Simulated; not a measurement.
# In3Ho, r2SCAN: a self-consistent calculation at fixed positions

Program: an electronic-structure code (development build), plane waves with its own PAW datasets. The cell is strained, with displaced atoms. It was generated, and needn't be a real material.

## Input

Lengths are in Å, energies in eV and positions fractional. Keys for the starting density, mixing and convergence are left out.

```yaml
crystal:
  lattice:
    - [4.559737, 0.002539, 0.029651]
    - [0.002539, 4.515422, -0.151281]
    - [0.029651, -0.151281, 4.639697]
  atoms:
    - { symbol: In, position: [0.010797, 0.503415, 0.498473] }
    - { symbol: In, position: [0.496867, 0.995528, 0.497906] }
    - { symbol: In, position: [0.493236, 0.509943, 0.993596] }
    - { symbol: Ho, position: [0.001351, 0.004228, 0.004513] }
kpoints:
  mp_grid: { grid: [4, 4, 4], shift: [0.5, 0.5, 0.0] }
magnetization:
  spin_polarized: false
scf:
  occupations: { method: fermi_dirac }
  lower_state_search: standard
hamiltonian:
  pseudopotentials: { kind: paw }
  xc: r2scan
basis:
  ecutwfc: 500
```

## Result

- Free energy: -28165.3963 eV per cell, -7041.3491 eV per atom (its zero depends on the PAW datasets)
- Energy extrapolated to zero smearing: -28165.1965 eV per cell
- Valence electrons: 60
- k-points at the start of the run: 32
- Spin: not polarised

Electrons near each atom are the smooth valence density's integral over a sphere (radii in Å: In 1.40, Ho 1.40). The spheres may overlap, only waves up to 11 Å⁻¹ are summed, and the values aren't ionic charges.

| Atom | Electrons |
|---|---|
| In 1 | 11.50 |
| In 2 | 11.50 |
| In 3 | 11.51 |
| Ho 4 | 18.96 |

Long-wave Fourier components of the smooth valence density, as its integral over the cell times exp(-iG·r), in electrons:

| h k l | d, Å | Re | Im |
|---|---|---|---|
| 0 0 1 | 4.632 | 6.93 | -0.31 |
| 1 0 0 | 4.559 | 6.88 | -1.44 |
| 0 1 0 | 4.508 | 6.87 | 0.67 |
| 0 1 -1 | 3.343 | 6.25 | 0.50 |
| 1 0 1 | 3.271 | 6.16 | -0.47 |
| 1 0 -1 | 3.228 | 6.11 | 0.94 |
| 1 1 0 | 3.208 | 6.09 | -0.33 |
| 1 -1 0 | 3.203 | 6.02 | 1.52 |
| 0 1 1 | 3.129 | 5.97 | -1.00 |
| 1 -1 1 | 2.706 | 33.0 | 0.64 |
| 1 1 -1 | 2.686 | 32.8 | -0.93 |
| 1 1 1 | 2.592 | 31.6 | -0.75 |
| 1 -1 -1 | 2.568 | 31.4 | 0.47 |
| 0 0 2 | 2.316 | 28.2 | 0.10 |

This state isn't known to be the ground state.
